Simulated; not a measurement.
# CsLaF3, r2SCAN: a self-consistent calculation at fixed positions

Program: an electronic-structure code (development build), plane waves with its own PAW datasets. The cell is a known structure type with other elements put in, at an estimated volume. It was generated, and needn't be a real material.

## Input

Lengths are in Å, energies in eV and positions fractional. Keys for the starting density, mixing and convergence are left out.

```yaml
crystal:
  lattice:
    - [4.681656, 0.0, 0.0]
    - [0.0, 4.681656, 0.0]
    - [0.0, 0.0, 4.681656]
  atoms:
    - { symbol: Cs, position: [0.0, 0.0, 0.0] }
    - { symbol: La, position: [0.5, 0.5, 0.5] }
    - { symbol: F, position: [0.0, 0.5, 0.5] }
    - { symbol: F, position: [0.5, 0.0, 0.5] }
    - { symbol: F, position: [0.5, 0.5, 0.0] }
kpoints:
  mp_grid: { grid: [4, 4, 4], shift: [0.5, 0.5, 0.5] }
magnetization:
  spin_polarized: false
scf:
  occupations: { method: fermi_dirac }
  lower_state_search: "off"
hamiltonian:
  pseudopotentials: { kind: paw }
  xc: r2scan
basis:
  ecutwfc: 500
```

## Result

- Free energy: -14387.2045 eV per cell, -2877.4409 eV per atom (its zero depends on the PAW datasets)
- Energy extrapolated to zero smearing: -14387.1255 eV per cell
- Valence electrons: 41
- k-points at the start of the run: 4
- Spin: not polarised

Electrons near each atom are the smooth valence density's integral over a sphere (radii in Å: Cs 1.40, La 1.40, F 0.96). The spheres may overlap, only waves up to 11 Å⁻¹ are summed, and the values aren't ionic charges.

| Atom | Electrons |
|---|---|
| Cs 1 | 6.70 |
| La 2 | 8.36 |
| F 3 | 6.76 |
| F 4 | 6.76 |
| F 5 | 6.76 |

Long-wave Fourier components of the smooth valence density, as its integral over the cell times exp(-iG·r), in electrons:

| h k l | d, Å | Re | Im |
|---|---|---|---|
| 0 0 1 | 4.682 | -7.87 | 0.00 |
| 0 1 0 | 4.682 | -7.87 | 0.00 |
| 1 0 0 | 4.682 | -7.87 | 0.00 |
| 0 1 1 | 3.310 | 2.51 | 0.00 |
| 0 1 -1 | 3.310 | 2.51 | 0.00 |
| 1 0 1 | 3.310 | 2.51 | 0.00 |
| 1 0 -1 | 3.310 | 2.51 | 0.00 |
| 1 1 0 | 3.310 | 2.51 | 0.00 |
| 1 -1 0 | 3.310 | 2.51 | 0.00 |
| 1 1 1 | 2.703 | 14.6 | 0.00 |
| 1 1 -1 | 2.703 | 14.6 | 0.00 |
| 1 -1 1 | 2.703 | 14.6 | 0.00 |
| 1 -1 -1 | 2.703 | 14.6 | 0.00 |
| 0 0 2 | 2.341 | 17.9 | 0.00 |

This state isn't known to be the ground state.
